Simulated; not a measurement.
# Te4Se2Lu2, r2SCAN: a self-consistent calculation at fixed positions

Program: an electronic-structure code (development build), plane waves with its own PAW datasets. The cell is a known structure type with other elements put in, then strained and with its atoms displaced. It was generated, and needn't be a real material.

## Input

Lengths are in Å, energies in eV and positions fractional. Keys for the starting density, mixing and convergence are left out.

```yaml
crystal:
  lattice:
    - [4.212848, -0.000333, -0.01044]
    - [2.10741, -12.299069, 0.045698]
    - [0.010469, 0.017269, -4.269299]
  atoms:
    - { symbol: Te, position: [0.921589, 0.146926, 0.739752] }
    - { symbol: Te, position: [0.071702, 0.85357, 0.256979] }
    - { symbol: Te, position: [0.564395, 0.858397, 0.728755] }
    - { symbol: Te, position: [0.431837, 0.143684, 0.248447] }
    - { symbol: Se, position: [0.29838, 0.404179, 0.762007] }
    - { symbol: Se, position: [0.709065, 0.601279, 0.250409] }
    - { symbol: Lu, position: [0.178601, 0.642572, 0.766465] }
    - { symbol: Lu, position: [0.819976, 0.355008, 0.243199] }
kpoints:
  mp_grid: { grid: [4, 2, 4], shift: [0.0, 0.5, 0.0] }
magnetization:
  spin_polarized: false
scf:
  occupations: { method: fermi_dirac }
  lower_state_search: "off"
hamiltonian:
  pseudopotentials: { kind: paw }
  xc: r2scan
basis:
  ecutwfc: 500
```

## Result

- Free energy: -68431.3591 eV per cell, -8553.9199 eV per atom (its zero depends on the PAW datasets)
- Energy extrapolated to zero smearing: -68431.3517 eV per cell
- Valence electrons: 146
- k-points at the start of the run: 16
- Spin: not polarised

Electrons near each atom are the smooth valence density's integral over a sphere (radii in Å: Te 1.40, Se 1.40, Lu 1.40). The spheres may overlap, only waves up to 11 Å⁻¹ are summed, and the values aren't ionic charges.

| Atom | Electrons |
|---|---|
| Te 1 | 14.10 |
| Te 2 | 14.11 |
| Te 3 | 14.09 |
| Te 4 | 14.09 |
| Se 5 | 15.11 |
| Se 6 | 15.11 |
| Lu 7 | 22.62 |
| Lu 8 | 22.62 |

Long-wave Fourier components of the smooth valence density, as its integral over the cell times exp(-iG·r), in electrons:

| h k l | d, Å | Re | Im |
|---|---|---|---|
| 0 1 0 | 12.299 | -17.5 | 0.06 |
| 0 2 0 | 6.149 | -14.4 | -0.37 |
| 0 0 1 | 4.269 | 1.18 | -0.25 |
| 1 1 0 | 4.152 | 9.31 | 0.86 |
| 1 0 0 | 4.152 | 9.34 | 0.43 |
| 0 3 0 | 4.099 | 0.64 | 0.98 |
| 0 1 -1 | 4.043 | 11.3 | -0.34 |
| 0 1 1 | 4.023 | -19.7 | -1.11 |
| 1 2 0 | 3.747 | -17.0 | -1.83 |
| 1 -1 0 | 3.747 | -19.5 | -0.03 |
| 0 2 -1 | 3.520 | -12.8 | -3.05 |
| 0 2 1 | 3.494 | 13.3 | 0.08 |
| 1 3 0 | 3.200 | 4.11 | 2.15 |
| 1 -2 0 | 3.200 | 3.16 | -0.56 |

This state isn't known to be the ground state.
